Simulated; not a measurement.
# Fe2P2, PBE +U: a self-consistent calculation at fixed positions

Program: an electronic-structure code (development build), plane waves with its own PAW datasets. The cell is a known structure type with other elements put in, at an estimated volume. It was generated, and needn't be a real material.

## Input

Lengths are in Å, energies in eV and positions fractional. Keys for the starting density, mixing and convergence are left out.

```yaml
crystal:
  lattice:
    - [5.13554514, 2.56777257, 2.56777257]
    - [2.56777257, 5.13554514, 2.56777257]
    - [2.56777257, 2.56777257, 5.13554514]
  symmetry: { detect: false, time_reversal: true }
  atoms:
    - { symbol: Fe, position: [0.0, 0.0, 0.0], spin: 5.0 }
    - { symbol: Fe, position: [0.5, 0.5, 0.5], spin: 5.0 }
    - { symbol: P, position: [0.25, 0.25, 0.25] }
    - { symbol: P, position: [0.75, 0.75, 0.75] }
kpoints:
  mp_grid: { grid: [6, 6, 6], shift: [0.0, 0.0, 0.0] }
magnetization:
  spin_polarized: true
scf:
  occupations: { method: fermi_dirac }
hamiltonian:
  pseudopotentials: { kind: paw }
  xc: pbe
  hubbard:
    projectors: all-electron-ortho-atomic
    sites: [{ species: Fe, l: d, u_eff: 2.26 }]
basis:
  ecutwfc: 420
```

## Result

- Free energy: -10468.8778 eV per cell, -2617.2194 eV per atom (its zero depends on the PAW datasets)
- Energy extrapolated to zero smearing: -10468.8532 eV per cell
- Valence electrons: 42
- k-points at the start of the run: 112
- Spin: collinear
- Total spin moment of the cell: about 6.1 μB

Electrons near each atom are the smooth valence density's integral over a sphere (radii in Å: Fe 1.40, P 1.39). The spheres may overlap, only waves up to 11 Å⁻¹ are summed, and the values aren't ionic charges. The spin moments are the program's own, from other spheres that don't overlap.

| Atom | Electrons | Spin moment, μB |
|---|---|---|
| Fe 1 | 15.24 | 3.11 |
| Fe 2 | 15.24 | 3.10 |
| P 3 | 4.47 | -0.14 |
| P 4 | 4.47 | -0.14 |

Long-wave Fourier components of the smooth valence density, as its integral over the cell times exp(-iG·r), in electrons:

| h k l | d, Å | Re | Im |
|---|---|---|---|
| 0 0 1 | 3.097 | 0.06 | 0.00 |
| 0 1 0 | 3.097 | -0.06 | 0.00 |
| 1 0 0 | 3.097 | 0.06 | 0.00 |
| 0 1 1 | 2.965 | 19.1 | 0.00 |
| 1 0 1 | 2.965 | 19.1 | 0.00 |
| 1 1 0 | 2.965 | 19.1 | 0.00 |
| 2 2 2 | 2.965 | 19.1 | 0.00 |
| 2 1 1 | 2.568 | 22.8 | 0.00 |
| 1 1 2 | 2.568 | 22.8 | 0.00 |
| 1 2 1 | 2.568 | 22.9 | 0.00 |
| 2 1 2 | 2.356 | -0.06 | 0.00 |
| 2 3 2 | 1.977 | -0.20 | 0.00 |
| 2 2 3 | 1.977 | 0.05 | 0.00 |
| 3 2 2 | 1.977 | 0.05 | 0.00 |

This state isn't known to be the ground state.
